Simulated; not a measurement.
# Ba2Y2Ag2Te6, r2SCAN: a self-consistent calculation at fixed positions

Program: an electronic-structure code (development build), plane waves with its own PAW datasets. The cell is strained, with displaced atoms. It was generated, and needn't be a real material.

## Input

Lengths are in Å, energies in eV and positions fractional. Keys for the starting density, mixing and convergence are left out.

```yaml
crystal:
  lattice:
    - [4.642838, -0.023316, 0.030566]
    - [2.360101, -7.337479, -0.055109]
    - [-0.07739, -0.107427, -10.956152]
  atoms:
    - { symbol: Ba, position: [0.737951, 0.508762, 0.742097] }
    - { symbol: Ba, position: [0.234565, 0.513945, 0.246338] }
    - { symbol: "Y", position: [0.971638, 0.005915, 0.995035] }
    - { symbol: "Y", position: [0.998425, 0.010928, 0.505146] }
    - { symbol: Ag, position: [0.458763, 0.061296, 0.747972] }
    - { symbol: Ag, position: [0.539855, 0.931748, 0.252459] }
    - { symbol: Te, position: [0.377165, 0.272568, 0.951128] }
    - { symbol: Te, position: [0.650867, 0.728305, 0.439353] }
    - { symbol: Te, position: [0.638718, 0.707571, 0.050659] }
    - { symbol: Te, position: [0.371038, 0.291566, 0.559419] }
    - { symbol: Te, position: [0.060981, 0.852167, 0.74677] }
    - { symbol: Te, position: [0.919431, 0.17642, 0.240889] }
kpoints:
  mp_grid: { grid: [4, 3, 2], shift: [0.0, 0.0, 0.5] }
magnetization:
  spin_polarized: false
scf:
  occupations: { method: cold, width: 0.0348 }
  lower_state_search: "off"
hamiltonian:
  pseudopotentials: { kind: paw }
  xc: r2scan
basis:
  ecutwfc: 500
```

## Result

- Free energy: -76842.2679 eV per cell, -6403.5223 eV per atom (its zero depends on the PAW datasets)
- Energy extrapolated to zero smearing: -76842.2679 eV per cell
- Valence electrons: 176
- k-points at the start of the run: 12
- Spin: not polarised

Electrons near each atom are the smooth valence density's integral over a sphere (radii in Å: Ba 1.40, Y 1.40, Ag 1.40, Te 1.40). The spheres may overlap, only waves up to 11 Å⁻¹ are summed, and the values aren't ionic charges.

| Atom | Electrons |
|---|---|
| Ba 1 | 7.34 |
| Ba 2 | 7.35 |
| Y 3 | 8.77 |
| Y 4 | 8.74 |
| Ag 5 | 18.19 |
| Ag 6 | 18.17 |
| Te 7 | 14.26 |
| Te 8 | 14.30 |
| Te 9 | 14.23 |
| Te 10 | 14.27 |
| Te 11 | 14.35 |
| Te 12 | 14.27 |

Long-wave Fourier components of the smooth valence density, as its integral over the cell times exp(-iG·r), in electrons:

| h k l | d, Å | Re | Im |
|---|---|---|---|
| 0 0 1 | 10.954 | 0.49 | 0.35 |
| 0 1 0 | 7.324 | 38.5 | -0.52 |
| 0 1 1 | 6.144 | 8.29 | 1.57 |
| 0 1 -1 | 6.035 | -8.86 | -4.26 |
| 0 0 2 | 5.477 | -15.5 | -3.10 |
| 1 1 0 | 4.439 | -25.1 | 1.10 |
| 0 1 2 | 4.428 | -26.5 | 0.49 |
| 1 0 0 | 4.412 | -25.7 | 4.56 |
| 0 1 -2 | 4.346 | -19.4 | -3.25 |
| 1 1 -1 | 4.124 | 21.0 | -2.50 |
| 1 0 -1 | 4.120 | -19.9 | 1.42 |
| 1 1 1 | 4.104 | -18.2 | 1.10 |
| 1 0 1 | 4.066 | 18.6 | 0.59 |
| 0 2 0 | 3.662 | -8.73 | -0.04 |

This state isn't known to be the ground state.
